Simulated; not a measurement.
# O2CH2, BLYP: a self-consistent calculation at fixed positions

Program: an electronic-structure code (development build), plane waves with its own PAW datasets. The system is an isolated atom, molecule or cluster in a periodic box.

## Input

Lengths are in Å, energies in eV and positions fractional. Keys for the starting density, mixing and convergence are left out.

```yaml
crystal:
  lattice:
    - [11.633723, 0.0, 0.0]
    - [0.0, 10.937582, 0.0]
    - [0.0, 0.0, 11.998027]
  atoms:
    - { symbol: O, position: [0.414179202, 0.44054036, 0.46216316] }
    - { symbol: C, position: [0.479906042, 0.499227438, 0.54534488] }
    - { symbol: O, position: [0.585820798, 0.488269052, 0.55599941] }
    - { symbol: H, position: [0.414348395, 0.489671018, 0.401603204] }
    - { symbol: H, position: [0.430408116, 0.55945964, 0.598396796] }
kpoints:
  mp_grid: { grid: [1, 1, 1], shift: [0.0, 0.0, 0.0] }
magnetization:
  spin_polarized: false
scf:
  occupations: { method: fermi_dirac }
  lower_state_search: "off"
hamiltonian:
  pseudopotentials: { kind: paw }
  xc: blyp
total_charge: -1
basis:
  ecutwfc: 420
```

## Result

- Free energy: -1421.9576 eV per cell, -284.3915 eV per atom (its zero depends on the PAW datasets)
- Energy extrapolated to zero smearing: -1421.8508 eV per cell
- Valence electrons: 19
- k-points at the start of the run: 1
- Spin: not polarised

Electrons near each atom are the smooth valence density's integral over a sphere (radii in Å: O 0.95, C 1.06, H 0.66). The spheres may overlap, only waves up to 11 Å⁻¹ are summed, and the values aren't ionic charges.

| Atom | Electrons |
|---|---|
| O 1 | 6.02 |
| C 2 | 5.14 |
| O 3 | 5.88 |
| H 4 | 1.23 |
| H 5 | 0.89 |

Long-wave Fourier components of the smooth valence density, as its integral over the cell times exp(-iG·r), in electrons:

| h k l | d, Å | Re | Im |
|---|---|---|---|
| 0 0 1 | 11.998 | -16.6 | 1.69 |
| 1 0 0 | 11.634 | -15.7 | -1.38 |
| 0 1 0 | 10.938 | -17.2 | -2.34 |
| 1 0 1 | 8.352 | 12.7 | -0.56 |
| 1 0 -1 | 8.352 | 16.2 | 2.76 |
| 0 1 1 | 8.083 | 15.2 | 0.58 |
| 0 1 -1 | 8.083 | 16.3 | 4.20 |
| 1 1 0 | 7.969 | 14.1 | 2.98 |
| 1 -1 0 | 7.969 | 15.6 | -1.09 |
| 1 1 1 | 6.638 | -10.6 | -0.77 |
| 1 1 -1 | 6.638 | -14.9 | -4.91 |
| 1 -1 1 | 6.638 | -13.2 | 2.33 |
| 1 -1 -1 | 6.638 | -15.4 | -0.16 |
| 0 0 2 | 5.999 | 12.9 | -3.06 |

This state isn't known to be the ground state.
